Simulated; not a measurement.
# Sc12Ge12Au12, r2SCAN: a self-consistent calculation at fixed positions

Program: an electronic-structure code (development build), plane waves with its own PAW datasets. The cell is a slab in vacuum. It was generated, and needn't be a real material.

## Input

Lengths are in Å, energies in eV and positions fractional. Keys for the starting density, mixing and convergence are left out.

```yaml
crystal:
  lattice:
    - [4.383549, 0.0, 0.0]
    - [2.181152, -3.801104, 0.0]
    - [0.0, 0.0, 55.36842656]
  atoms:
    - { symbol: Sc, position: [0.032825, 0.950001, 0.21380702] }
    - { symbol: Sc, position: [0.086946, 0.879678, 0.33342164] }
    - { symbol: Sc, position: [0.123052, 0.810335, 0.45263013] }
    - { symbol: Sc, position: [0.186754, 0.724321, 0.57252065] }
    - { symbol: Sc, position: [0.236169, 0.662531, 0.69226093] }
    - { symbol: Sc, position: [0.287088, 0.575569, 0.81208681] }
    - { symbol: Sc, position: [0.002622, 0.994454, 0.1535171] }
    - { symbol: Sc, position: [0.05519, 0.920647, 0.27358246] }
    - { symbol: Sc, position: [0.109363, 0.842975, 0.39210709] }
    - { symbol: Sc, position: [0.154602, 0.75813, 0.51255763] }
    - { symbol: Sc, position: [0.196115, 0.694288, 0.63188723] }
    - { symbol: Sc, position: [0.251733, 0.620509, 0.75070416] }
    - { symbol: Ge, position: [0.387076, 0.260135, 0.24900627] }
    - { symbol: Ge, position: [0.433889, 0.189773, 0.36805085] }
    - { symbol: Ge, position: [0.474185, 0.11851, 0.48788401] }
    - { symbol: Ge, position: [0.530537, 0.030371, 0.60759424] }
    - { symbol: Ge, position: [0.587974, 0.961577, 0.72747566] }
    - { symbol: Ge, position: [0.625396, 0.894122, 0.84648291] }
    - { symbol: Ge, position: [0.682829, 0.640815, 0.18906237] }
    - { symbol: Ge, position: [0.754156, 0.546103, 0.30831457] }
    - { symbol: Ge, position: [0.78972, 0.487614, 0.42863035] }
    - { symbol: Ge, position: [0.834584, 0.410199, 0.5479299] }
    - { symbol: Ge, position: [0.886197, 0.337625, 0.66782407] }
    - { symbol: Ge, position: [0.936639, 0.26485, 0.78721194] }
    - { symbol: Au, position: [0.355535, 0.30633, 0.17820347] }
    - { symbol: Au, position: [0.405489, 0.230216, 0.29709142] }
    - { symbol: Au, position: [0.461178, 0.154918, 0.41655306] }
    - { symbol: Au, position: [0.496281, 0.082392, 0.53498298] }
    - { symbol: Au, position: [0.556957, 0.009923, 0.65539619] }
    - { symbol: Au, position: [0.593114, 0.942821, 0.77508821] }
    - { symbol: Au, position: [0.682446, 0.63197, 0.23795159] }
    - { symbol: Au, position: [0.767517, 0.512331, 0.3574114] }
    - { symbol: Au, position: [0.810614, 0.447964, 0.47636219] }
    - { symbol: Au, position: [0.863022, 0.378506, 0.59545958] }
    - { symbol: Au, position: [0.910661, 0.293148, 0.71554862] }
    - { symbol: Au, position: [0.955666, 0.235287, 0.83367987] }
kpoints:
  mp_grid: { grid: [5, 5, 1], shift: [0.5, 0.5, 0.0] }
magnetization:
  spin_polarized: false
scf:
  occupations: { method: fermi_dirac }
  lower_state_search: "off"
hamiltonian:
  pseudopotentials: { kind: paw }
  xc: r2scan
efield:
  axis: 3
  dipole_correction: true
basis:
  ecutwfc: 500
```

## Result

- Free energy: -235307.9476 eV per cell, -6536.3319 eV per atom (its zero depends on the PAW datasets)
- Energy extrapolated to zero smearing: -235307.7808 eV per cell
- Valence electrons: 528
- k-points at the start of the run: 13
- Spin: not polarised

Electrons near each atom are the smooth valence density's integral over a sphere (radii in Å: Sc 1.40, Ge 1.40, Au 1.40). The spheres may overlap, only waves up to 11 Å⁻¹ are summed, and the values aren't ionic charges.

| Atom | Electrons |
|---|---|
| Sc 1 | 9.49 |
| Sc 2 | 9.49 |
| Sc 3 | 9.49 |
| Sc 4 | 9.50 |
| Sc 5 | 9.49 |
| Sc 6 | 9.49 |
| Sc 7 | 9.31 |
| Sc 8 | 9.49 |
| Sc 9 | 9.47 |
| Sc 10 | 9.51 |
| Sc 11 | 9.48 |
| Sc 12 | 9.48 |
| Ge 13 | 13.21 |
| Ge 14 | 13.20 |
| Ge 15 | 13.20 |
| Ge 16 | 13.19 |
| Ge 17 | 13.21 |
| Ge 18 | 12.79 |
| Ge 19 | 13.16 |
| Ge 20 | 13.17 |
| Ge 21 | 13.18 |
| Ge 22 | 13.17 |
| Ge 23 | 13.18 |
| Ge 24 | 13.18 |
| Au 25 | 18.05 |
| Au 26 | 18.11 |
| Au 27 | 18.09 |
| Au 28 | 18.11 |
| Au 29 | 18.10 |
| Au 30 | 18.09 |
| Au 31 | 18.09 |
| Au 32 | 18.11 |
| Au 33 | 18.12 |
| Au 34 | 18.12 |
| Au 35 | 18.13 |
| Au 36 | 18.07 |

Long-wave Fourier components of the smooth valence density, as its integral over the cell times exp(-iG·r), in electrons:

| h k l | d, Å | Re | Im |
|---|---|---|---|
| 0 0 1 | 55.368 | -182 | 4.52 |
| 0 0 2 | 27.684 | -115 | 6.46 |
| 0 0 3 | 18.456 | -36.0 | 2.36 |
| 0 0 4 | 13.842 | 24.9 | -3.05 |
| 0 0 5 | 11.074 | 45.5 | -6.40 |
| 0 0 6 | 9.228 | 32.5 | -5.38 |
| 0 0 7 | 7.910 | 1.49 | 0.32 |
| 0 0 8 | 6.921 | -22.0 | 6.80 |
| 0 0 9 | 6.152 | -30.3 | 6.84 |
| 0 0 10 | 5.537 | -11.8 | 4.28 |
| 0 0 11 | 5.034 | 11.9 | -3.68 |
| 0 0 12 | 4.614 | 22.5 | -12.6 |
| 0 0 13 | 4.259 | 17.2 | -9.70 |
| 0 0 14 | 3.955 | 1.38 | -6.00 |

This state isn't known to be the ground state.
